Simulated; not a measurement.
# Si4Ru6La2, revPBE: a self-consistent calculation at fixed positions

Program: an electronic-structure code (development build), plane waves with its own PAW datasets. The cell is a slab in vacuum. It was generated, and needn't be a real material.

## Input

Lengths are in Å, energies in eV and positions fractional. Keys for the starting density, mixing and convergence are left out.

```yaml
crystal:
  lattice:
    - [5.753601, 0.0, 0.0]
    - [2.872844, -4.929116, 0.0]
    - [0.0, 0.0, 18.674459]
  atoms:
    - { symbol: Si, position: [0.347794, 0.3404, 0.14412] }
    - { symbol: Si, position: [0.687694, 0.637738, 0.328432] }
    - { symbol: Si, position: [0.687339, 0.650328, 0.143628] }
    - { symbol: Si, position: [0.344377, 0.299074, 0.329565] }
    - { symbol: Ru, position: [0.51976, 0.480634, 0.23535] }
    - { symbol: Ru, position: [0.015665, 0.448749, 0.045412] }
    - { symbol: Ru, position: [0.46528, 0.013302, 0.238518] }
    - { symbol: Ru, position: [0.508631, 0.515547, 0.046665] }
    - { symbol: Ru, position: [0.023611, 0.504379, 0.237727] }
    - { symbol: Ru, position: [0.504177, 0.997654, 0.047368] }
    - { symbol: La, position: [0.031287, 0.96511, 0.144971] }
    - { symbol: La, position: [0.015946, 0.989381, 0.32695] }
kpoints:
  mp_grid: { grid: [4, 4, 1], shift: [0.5, 0.0, 0.0] }
magnetization:
  spin_polarized: false
scf:
  occupations: { method: cold, width: 0.0148 }
  lower_state_search: "off"
hamiltonian:
  pseudopotentials: { kind: paw }
  xc: revpbe
basis:
  ecutwfc: 420
```

## Result

- Free energy: -50368.5019 eV per cell, -4197.3752 eV per atom (its zero depends on the PAW datasets)
- Energy extrapolated to zero smearing: -50368.5020 eV per cell
- Valence electrons: 134
- k-points at the start of the run: 8
- Spin: not polarised

Electrons near each atom are the smooth valence density's integral over a sphere (radii in Å: Si 1.40, Ru 1.40, La 1.40). The spheres may overlap, only waves up to 11 Å⁻¹ are summed, and the values aren't ionic charges.

| Atom | Electrons |
|---|---|
| Si 1 | 4.05 |
| Si 2 | 3.45 |
| Si 3 | 3.92 |
| Si 4 | 3.67 |
| Ru 5 | 15.49 |
| Ru 6 | 14.98 |
| Ru 7 | 15.51 |
| Ru 8 | 15.02 |
| Ru 9 | 15.52 |
| Ru 10 | 14.98 |
| La 11 | 8.24 |
| La 12 | 8.20 |

Long-wave Fourier components of the smooth valence density, as its integral over the cell times exp(-iG·r), in electrons:

| h k l | d, Å | Re | Im |
|---|---|---|---|
| 0 0 1 | 18.674 | 51.8 | -91.5 |
| 0 0 2 | 9.337 | -20.5 | -34.7 |
| 0 0 3 | 6.225 | 18.0 | 4.41 |
| 1 0 0 | 4.971 | -16.6 | -5.07 |
| 1 1 0 | 4.968 | -16.4 | -4.42 |
| 0 1 0 | 4.929 | -16.5 | -3.53 |
| 1 0 1 | 4.804 | -17.1 | 7.93 |
| 1 0 -1 | 4.804 | -8.09 | -9.74 |
| 1 1 1 | 4.801 | -12.8 | 4.60 |
| 1 1 -1 | 4.801 | -10.7 | -12.6 |
| 0 1 1 | 4.766 | -14.3 | 7.13 |
| 0 1 -1 | 4.766 | -10.5 | -10.6 |
| 0 0 4 | 4.669 | 36.9 | -28.8 |
| 1 0 2 | 4.388 | -3.05 | 11.9 |

This state isn't known to be the ground state.
